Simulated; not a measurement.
# RhLa2In8, r2SCAN: a self-consistent calculation at fixed positions

Program: an electronic-structure code (development build), plane waves with its own PAW datasets. The cell is strained, with displaced atoms. It was generated, and needn't be a real material.

## Input

Lengths are in Å, energies in eV and positions fractional. Keys for the starting density, mixing and convergence are left out.

```yaml
crystal:
  lattice:
    - [4.793484, -0.042166, 0.030632]
    - [-0.042166, 4.419066, -0.065074]
    - [0.080486, -0.170981, 12.186384]
  atoms:
    - { symbol: Rh, position: [0.001314, 0.028233, 0.999818] }
    - { symbol: La, position: [0.024545, 0.962909, 0.308461] }
    - { symbol: La, position: [0.024972, 0.937055, 0.70139] }
    - { symbol: In, position: [0.530883, 0.011128, 0.506325] }
    - { symbol: In, position: [0.001925, 0.510613, 0.501942] }
    - { symbol: In, position: [0.500287, 0.019415, 0.112715] }
    - { symbol: In, position: [0.046901, 0.473594, 0.126058] }
    - { symbol: In, position: [0.508985, 0.052119, 0.886688] }
    - { symbol: In, position: [0.013971, 0.531188, 0.881829] }
    - { symbol: In, position: [0.520847, 0.503065, 0.298937] }
    - { symbol: In, position: [0.526292, 0.52636, 0.693816] }
kpoints:
  mp_grid: { grid: [4, 4, 2], shift: [0.5, 0.0, 0.0] }
magnetization:
  spin_polarized: false
scf:
  occupations: { method: fermi_dirac }
  lower_state_search: "off"
hamiltonian:
  pseudopotentials: { kind: paw }
  xc: r2scan
basis:
  ecutwfc: 500
```

## Result

- Free energy: -63843.6496 eV per cell, -5803.9681 eV per atom (its zero depends on the PAW datasets)
- Energy extrapolated to zero smearing: -63843.5821 eV per cell
- Valence electrons: 143
- k-points at the start of the run: 16
- Spin: not polarised

Electrons near each atom are the smooth valence density's integral over a sphere (radii in Å: Rh 1.40, La 1.40, In 1.40). The spheres may overlap, only waves up to 11 Å⁻¹ are summed, and the values aren't ionic charges.

| Atom | Electrons |
|---|---|
| Rh 1 | 16.49 |
| La 2 | 8.33 |
| La 3 | 8.38 |
| In 4 | 11.48 |
| In 5 | 11.52 |
| In 6 | 11.57 |
| In 7 | 11.66 |
| In 8 | 11.56 |
| In 9 | 11.66 |
| In 10 | 11.53 |
| In 11 | 11.56 |

Long-wave Fourier components of the smooth valence density, as its integral over the cell times exp(-iG·r), in electrons:

| h k l | d, Å | Re | Im |
|---|---|---|---|
| 0 0 1 | 12.182 | 13.6 | 0.29 |
| 0 0 2 | 6.091 | 10.9 | -1.14 |
| 1 0 0 | 4.793 | 7.77 | -0.72 |
| 1 0 1 | 4.479 | 12.4 | -4.37 |
| 1 0 -1 | 4.441 | 16.6 | -4.36 |
| 0 1 0 | 4.417 | 6.19 | -0.58 |
| 0 1 -1 | 4.191 | 19.4 | -7.64 |
| 0 1 1 | 4.115 | 12.5 | -6.59 |
| 0 0 3 | 4.061 | -2.15 | 2.48 |
| 1 0 2 | 3.790 | 14.5 | 2.83 |
| 1 0 -2 | 3.744 | 18.1 | -1.13 |
| 0 1 -2 | 3.625 | 20.3 | -6.93 |
| 0 1 2 | 3.528 | 19.7 | -5.91 |
| 1 -1 0 | 3.278 | -11.9 | -2.95 |

This state isn't known to be the ground state.
